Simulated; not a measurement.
# ReBr6Ca2, BLYP: a self-consistent calculation at fixed positions

Program: an electronic-structure code (development build), plane waves with its own PAW datasets. The cell is a known structure type with other elements put in, at an estimated volume. It was generated, and needn't be a real material.

## Input

Lengths are in Å, energies in eV and positions fractional. Keys for the starting density, mixing and convergence are left out.

```yaml
crystal:
  lattice:
    - [0.0, 5.142452, 5.142452]
    - [5.142452, 0.0, 5.142452]
    - [5.142452, 5.142452, 0.0]
  atoms:
    - { symbol: Re, position: [0.0, 0.0, 0.0] }
    - { symbol: Br, position: [0.761, 0.239, 0.239] }
    - { symbol: Br, position: [0.239, 0.761, 0.239] }
    - { symbol: Br, position: [0.239, 0.761, 0.761] }
    - { symbol: Br, position: [0.761, 0.239, 0.761] }
    - { symbol: Br, position: [0.239, 0.239, 0.761] }
    - { symbol: Br, position: [0.761, 0.761, 0.239] }
    - { symbol: Ca, position: [0.25, 0.25, 0.25] }
    - { symbol: Ca, position: [0.75, 0.75, 0.75] }
kpoints:
  mp_grid: { grid: [3, 3, 3], shift: [0.0, 0.0, 0.0] }
magnetization:
  spin_polarized: false
scf:
  occupations: { method: cold, width: 0.024 }
  lower_state_search: "off"
hamiltonian:
  pseudopotentials: { kind: paw }
  xc: blyp
basis:
  ecutwfc: 420
```

## Result

- Free energy: -31314.2494 eV per cell, -3479.3610 eV per atom (its zero depends on the PAW datasets)
- Energy extrapolated to zero smearing: -31314.2470 eV per cell
- Valence electrons: 77
- k-points at the start of the run: 4
- Spin: not polarised

Electrons near each atom are the smooth valence density's integral over a sphere (radii in Å: Re 1.40, Br 1.40, Ca 1.40). The spheres may overlap, only waves up to 11 Å⁻¹ are summed, and the values aren't ionic charges.

| Atom | Electrons |
|---|---|
| Re 1 | 13.93 |
| Br 2 | 6.18 |
| Br 3 | 6.18 |
| Br 4 | 6.18 |
| Br 5 | 6.18 |
| Br 6 | 6.18 |
| Br 7 | 6.18 |
| Ca 8 | 8.16 |
| Ca 9 | 8.16 |

Long-wave Fourier components of the smooth valence density, as its integral over the cell times exp(-iG·r), in electrons:

| h k l | d, Å | Re | Im |
|---|---|---|---|
| 0 0 1 | 5.938 | 15.0 | 0.00 |
| 0 1 0 | 5.938 | 15.0 | 0.00 |
| 1 0 0 | 5.938 | 15.0 | 0.00 |
| 1 1 1 | 5.938 | 15.0 | 0.00 |
| 0 1 1 | 5.143 | 7.55 | 0.00 |
| 1 0 1 | 5.143 | 7.55 | 0.00 |
| 1 1 0 | 5.143 | 7.55 | 0.00 |
| 0 1 -1 | 3.636 | 14.8 | 0.00 |
| 1 0 -1 | 3.636 | 14.8 | 0.00 |
| 1 1 2 | 3.636 | 14.8 | 0.00 |
| 1 2 1 | 3.636 | 14.8 | 0.00 |
| 1 -1 0 | 3.636 | 14.8 | 0.00 |
| 2 1 1 | 3.636 | 14.8 | 0.00 |
| 0 1 2 | 3.101 | 8.20 | 0.00 |

This state isn't known to be the ground state.
